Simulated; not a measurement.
# Cu2MoCl5INa, r2SCAN: a self-consistent calculation at fixed positions

Program: an electronic-structure code (development build), plane waves with its own PAW datasets. The cell is a crystal's, with a point defect. It was generated, and needn't be a real material.

## Input

Lengths are in Å, energies in eV and positions fractional. Keys for the starting density, mixing and convergence are left out.

```yaml
crystal:
  lattice:
    - [0.010687, 4.883024, 4.887866]
    - [4.889928, -0.005761, 4.904314]
    - [4.870733, 4.880277, 0.013434]
  atoms:
    - { symbol: Cu, position: [0.753264, 0.756997, 0.743442], spin: 1.0 }
    - { symbol: Cu, position: [0.251526, 0.241303, 0.257228], spin: 1.0 }
    - { symbol: Mo, position: [0.505419, 0.504718, 0.491937], spin: 2.0 }
    - { symbol: Cl, position: [0.271306, 0.739662, 0.72907] }
    - { symbol: I, position: [0.741429, 0.251523, 0.741006] }
    - { symbol: Cl, position: [0.740169, 0.277496, 0.247621] }
    - { symbol: Cl, position: [0.259942, 0.740392, 0.262468] }
    - { symbol: Cl, position: [0.725031, 0.73654, 0.270054] }
    - { symbol: Cl, position: [0.266053, 0.255818, 0.739676] }
    - { symbol: Na, position: [0.003159, 0.003264, 0.004192] }
kpoints:
  mp_grid: { grid: [3, 3, 3], shift: [0.5, 0.0, 0.0] }
magnetization:
  spin_polarized: true
scf:
  occupations: { method: fermi_dirac }
hamiltonian:
  pseudopotentials: { kind: paw }
  xc: r2scan
total_charge: 1
basis:
  ecutwfc: 500
```

## Result

- Free energy: -32673.6332 eV per cell, -3267.3633 eV per atom (its zero depends on the PAW datasets)
- Energy extrapolated to zero smearing: -32673.5755 eV per cell
- Valence electrons: 112
- k-points at the start of the run: 14
- Spin: collinear
- Total spin moment of the cell: about 2.0 μB

Electrons near each atom are the smooth valence density's integral over a sphere (radii in Å: Cu 1.40, Mo 1.40, Cl 1.28, I 1.40, Na 1.40). The spheres may overlap, only waves up to 11 Å⁻¹ are summed, and the values aren't ionic charges. The spin moments are the program's own, from other spheres that don't overlap.

| Atom | Electrons | Spin moment, μB |
|---|---|---|
| Cu 1 | 17.64 | 0.03 |
| Cu 2 | 17.64 | 0.03 |
| Mo 3 | 13.02 | 1.17 |
| Cl 4 | 6.28 | 0.01 |
| I 5 | 15.28 | -0.01 |
| Cl 6 | 6.29 | 0.01 |
| Cl 7 | 6.27 | 0.01 |
| Cl 8 | 6.33 | 0.02 |
| Cl 9 | 6.26 | 0.01 |
| Na 10 | 8.54 | 0.00 |

Long-wave Fourier components of the smooth valence density, as its integral over the cell times exp(-iG·r), in electrons:

| h k l | d, Å | Re | Im |
|---|---|---|---|
| 0 1 0 | 5.654 | -4.28 | -8.37 |
| 1 1 1 | 5.645 | -7.77 | 8.08 |
| 1 0 0 | 5.629 | -6.97 | 8.72 |
| 0 0 1 | 5.625 | -7.94 | 7.79 |
| 1 1 0 | 4.889 | 4.02 | -1.62 |
| 1 0 1 | 4.885 | -12.5 | 0.01 |
| 0 1 1 | 4.875 | 3.95 | 0.03 |
| 1 2 1 | 3.463 | 45.2 | -0.07 |
| 0 1 -1 | 3.457 | 30.7 | -1.73 |
| 2 1 1 | 3.454 | 31.1 | -3.90 |
| 1 -1 0 | 3.454 | 31.0 | -1.01 |
| 1 1 2 | 3.447 | 31.0 | -2.47 |
| 1 0 -1 | 3.442 | 45.3 | -0.64 |
| 1 2 0 | 2.953 | -3.01 | -5.96 |

This state isn't known to be the ground state.
